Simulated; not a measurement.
# SnHfPd, a composed functional: a self-consistent calculation at fixed positions

Program: an electronic-structure code (development build), plane waves with its own PAW datasets. The cell matches entry 1527754 of the Crystallography Open Database, at 1.021 times its volume per atom.

## Input

Lengths are in Å, energies in eV and positions fractional. Keys for the starting density, mixing and convergence are left out.

```yaml
crystal:
  lattice:
    - [0.0, 3.17174298, 3.17174298]
    - [3.17174298, 0.0, 3.17174298]
    - [3.17174298, 3.17174298, 0.0]
  atoms:
    - { symbol: Sn, position: [0.5, 0.5, 0.5] }
    - { symbol: Hf, position: [0.0, 0.0, 0.0] }
    - { symbol: Pd, position: [0.25, 0.25, 0.25] }
kpoints:
  mp_grid: { grid: [5, 5, 5], shift: [0.0, 0.0, 0.0] }
magnetization:
  spin_polarized: false
scf:
  occupations: { method: gaussian, width: 0.0203 }
  lower_state_search: "off"
hamiltonian:
  pseudopotentials: { kind: paw }
  xc: { exchange: { pbe: 0.81, rpbe: 0.19 }, correlation: lyp }
basis:
  ecutwfc: 420
```

## Result

- Free energy: -28707.2945 eV per cell, -9569.0982 eV per atom (its zero depends on the PAW datasets)
- Energy extrapolated to zero smearing: -28707.2945 eV per cell
- Valence electrons: 58
- k-points at the start of the run: 10
- Spin: not polarised

Electrons near each atom are the smooth valence density's integral over a sphere (radii in Å: Sn 1.40, Hf 1.40, Pd 1.40). The spheres may overlap, only waves up to 11 Å⁻¹ are summed, and the values aren't ionic charges.

| Atom | Electrons |
|---|---|
| Sn 1 | 12.47 |
| Hf 2 | 23.93 |
| Pd 3 | 17.63 |

Long-wave Fourier components of the smooth valence density, as its integral over the cell times exp(-iG·r), in electrons:

| h k l | d, Å | Re | Im |
|---|---|---|---|
| 1 1 1 | 3.662 | 9.90 | 13.4 |
| 0 0 1 | 3.662 | 9.90 | -13.4 |
| 0 1 0 | 3.662 | 9.90 | -13.4 |
| 1 0 0 | 3.662 | 9.90 | -13.4 |
| 0 1 1 | 3.172 | 14.4 | 0.00 |
| 1 0 1 | 3.172 | 14.4 | 0.00 |
| 1 1 0 | 3.172 | 14.4 | 0.00 |
| 1 1 2 | 2.243 | 28.3 | 0.00 |
| 1 2 1 | 2.243 | 28.3 | 0.00 |
| 1 -1 0 | 2.243 | 28.3 | 0.00 |
| 2 1 1 | 2.243 | 28.3 | 0.00 |
| 0 1 -1 | 2.243 | 28.3 | 0.00 |
| 1 0 -1 | 2.243 | 28.3 | 0.00 |
| 0 2 1 | 1.913 | 6.64 | 6.75 |

This state isn't known to be the ground state.
